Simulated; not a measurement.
# ClSi, r2SCAN: a self-consistent calculation at fixed positions

Program: an electronic-structure code (development build), plane waves with its own PAW datasets. The cell is a known structure type with other elements put in, then strained and with its atoms displaced. It was generated, and needn't be a real material.

## Input

Lengths are in Å, energies in eV and positions fractional. Keys for the starting density, mixing and convergence are left out.

```yaml
crystal:
  lattice:
    - [0.030309, 2.728582, 2.704021]
    - [2.639565, -0.014849, 2.749179]
    - [2.646518, 2.780693, -0.021802]
  atoms:
    - { symbol: Cl, position: [0.994541, 0.000977, 0.991941] }
    - { symbol: Si, position: [0.427956, 0.521581, 0.504026] }
kpoints:
  mp_grid: { grid: [6, 6, 6], shift: [0.0, 0.5, 0.5] }
magnetization:
  spin_polarized: false
scf:
  occupations: { method: fermi_dirac }
  lower_state_search: "off"
hamiltonian:
  pseudopotentials: { kind: paw }
  xc: r2scan
basis:
  ecutwfc: 500
```

## Result

- Free energy: -1720.9742 eV per cell, -860.4871 eV per atom (its zero depends on the PAW datasets)
- Energy extrapolated to zero smearing: -1720.9560 eV per cell
- Valence electrons: 11
- k-points at the start of the run: 108
- Spin: not polarised

Electrons near each atom are the smooth valence density's integral over a sphere (radii in Å: Cl 1.28, Si 1.40). The spheres may overlap, only waves up to 11 Å⁻¹ are summed, and the values aren't ionic charges.

| Atom | Electrons |
|---|---|
| Cl 1 | 6.22 |
| Si 2 | 2.84 |

Long-wave Fourier components of the smooth valence density, as its integral over the cell times exp(-iG·r), in electrons:

| h k l | d, Å | Re | Im |
|---|---|---|---|
| 0 0 1 | 3.156 | 2.53 | 0.21 |
| 0 1 0 | 3.145 | 2.54 | 0.12 |
| 1 1 1 | 3.125 | 2.58 | -0.01 |
| 1 0 0 | 3.078 | 2.62 | -0.30 |
| 1 0 1 | 2.761 | 3.70 | 0.53 |
| 1 1 0 | 2.737 | 3.68 | 0.28 |
| 0 1 1 | 2.628 | 3.44 | 0.05 |
| 0 1 -1 | 1.968 | 1.33 | -0.08 |
| 2 1 1 | 1.921 | 1.16 | 0.10 |
| 1 1 2 | 1.917 | 1.17 | 0.15 |
| 1 2 1 | 1.904 | 1.13 | 0.08 |
| 1 -1 0 | 1.890 | 1.09 | 0.01 |
| 1 0 -1 | 1.887 | 1.08 | -0.05 |
| 1 0 2 | 1.672 | 0.69 | 0.16 |

This state isn't known to be the ground state.
